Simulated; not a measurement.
# GeMg2, PBE with spin-orbit coupling: a self-consistent calculation at fixed positions

Program: an electronic-structure code (development build), plane waves with its own PAW datasets. The cell is strained, with displaced atoms. It was generated, and needn't be a real material.

## Input

Lengths are in Å, energies in eV and positions fractional. Keys for the starting density, mixing and convergence are left out.

```yaml
crystal:
  lattice:
    - [0.096815, 3.370342, 3.24669]
    - [3.297382, 0.238959, 3.104546]
    - [3.452524, 3.38334, 0.083817]
  atoms:
    - { symbol: Ge, position: [0.999361, 0.994537, 0.000234] }
    - { symbol: Mg, position: [0.238803, 0.242943, 0.276541] }
    - { symbol: Mg, position: [0.767119, 0.751235, 0.732625] }
kpoints:
  mp_grid: { grid: [5, 5, 5], shift: [0.0, 0.0, 0.0] }
magnetization:
  noncollinear: true
  spin_orbit: true
scf:
  occupations: { method: fermi_dirac, width: 0.0334 }
hamiltonian:
  pseudopotentials: { kind: paw_fr }
  xc: pbe
basis:
  ecutwfc: 420
```

## Result

- Free energy: -8143.3743 eV per cell, -2714.4581 eV per atom (its zero depends on the PAW datasets)
- Energy extrapolated to zero smearing: -8143.3732 eV per cell
- Valence electrons: 34
- k-points at the start of the run: 63
- Spin: spinor wavefunctions, with every site's spin moment under 0.01 μB

Electrons near each atom are the smooth valence density's integral over a sphere (radii in Å: Ge 1.40, Mg 1.40). The spheres may overlap, only waves up to 11 Å⁻¹ are summed, and the values aren't ionic charges.

| Atom | Electrons |
|---|---|
| Ge 1 | 13.04 |
| Mg 2 | 8.92 |
| Mg 3 | 8.89 |

Long-wave Fourier components of the smooth valence density, as its integral over the cell times exp(-iG·r), in electrons:

| h k l | d, Å | Re | Im |
|---|---|---|---|
| 1 1 1 | 3.894 | 11.5 | 0.40 |
| 0 0 1 | 3.756 | 8.82 | 0.05 |
| 1 0 0 | 3.752 | 12.3 | 0.02 |
| 0 1 0 | 3.531 | 11.0 | 0.37 |
| 0 1 1 | 3.319 | -4.34 | 0.50 |
| 1 0 1 | 3.244 | -4.40 | 0.72 |
| 1 1 0 | 3.127 | -4.33 | 0.39 |
| 1 1 2 | 2.415 | 20.9 | -0.44 |
| 2 1 1 | 2.337 | 20.7 | -0.27 |
| 1 0 -1 | 2.302 | 20.2 | 0.17 |
| 1 2 1 | 2.251 | 20.2 | 0.43 |
| 1 -1 0 | 2.235 | 20.1 | -0.69 |
| 0 1 -1 | 2.175 | 19.6 | 0.83 |
| 2 1 2 | 2.034 | 6.45 | 0.35 |

This state isn't known to be the ground state.
